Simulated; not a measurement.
# Ni2Bi4, PBEsol: a self-consistent calculation at fixed positions

Program: an electronic-structure code (development build), plane waves with its own PAW datasets. The cell is strained, with displaced atoms. It was generated, and needn't be a real material.

## Input

Lengths are in Å, energies in eV and positions fractional. Keys for the starting density, mixing and convergence are left out.

```yaml
crystal:
  lattice:
    - [0.009345, 4.071214, 0.000749]
    - [6.411697, -2.0208, 0.010292]
    - [1.043855, 0.001427, -5.351248]
  atoms:
    - { symbol: Ni, position: [0.222225, 0.466537, 0.639548] }
    - { symbol: Ni, position: [0.795311, 0.522417, 0.369849] }
    - { symbol: Bi, position: [0.455898, 0.863367, 0.272273] }
    - { symbol: Bi, position: [0.621729, 0.182491, 0.68987] }
    - { symbol: Bi, position: [0.153217, 0.326541, 0.166463] }
    - { symbol: Bi, position: [0.828184, 0.691694, 0.813691] }
kpoints:
  mp_grid: { grid: [5, 3, 4], shift: [0.5, 0.5, 0.5] }
magnetization:
  spin_polarized: false
scf:
  occupations: { method: fermi_dirac }
  lower_state_search: "off"
hamiltonian:
  pseudopotentials: { kind: paw }
  xc: pbesol
basis:
  ecutwfc: 420
```

## Result

- Free energy: -60578.0112 eV per cell, -10096.3352 eV per atom (its zero depends on the PAW datasets)
- Energy extrapolated to zero smearing: -60577.9632 eV per cell
- Valence electrons: 96
- k-points at the start of the run: 30
- Spin: not polarised

Electrons near each atom are the smooth valence density's integral over a sphere (radii in Å: Ni 1.38, Bi 1.40). The spheres may overlap, only waves up to 11 Å⁻¹ are summed, and the values aren't ionic charges.

| Atom | Electrons |
|---|---|
| Ni 1 | 17.75 |
| Ni 2 | 17.77 |
| Bi 3 | 12.75 |
| Bi 4 | 12.91 |
| Bi 5 | 12.83 |
| Bi 6 | 12.80 |

Long-wave Fourier components of the smooth valence density, as its integral over the cell times exp(-iG·r), in electrons:

| h k l | d, Å | Re | Im |
|---|---|---|---|
| 0 1 0 | 6.300 | -29.9 | -2.51 |
| 0 0 1 | 5.353 | -17.1 | 0.59 |
| 0 1 1 | 4.525 | 17.7 | -0.34 |
| 1 0 0 | 3.879 | 0.54 | 4.36 |
| 1 -1 0 | 3.869 | -8.02 | 3.17 |
| 0 1 -1 | 3.744 | 9.89 | 4.32 |
| 1 0 1 | 3.232 | 3.00 | -1.94 |
| 1 -1 -1 | 3.227 | 10.2 | -0.94 |
| 0 2 0 | 3.150 | 8.57 | 5.07 |
| 1 0 -1 | 3.058 | 2.32 | -3.45 |
| 1 -1 1 | 3.052 | 7.01 | 5.35 |
| 0 2 1 | 2.973 | -2.85 | -3.86 |
| 1 1 0 | 2.930 | -26.5 | 0.47 |
| 1 -2 0 | 2.917 | -19.3 | -2.24 |

This state isn't known to be the ground state.
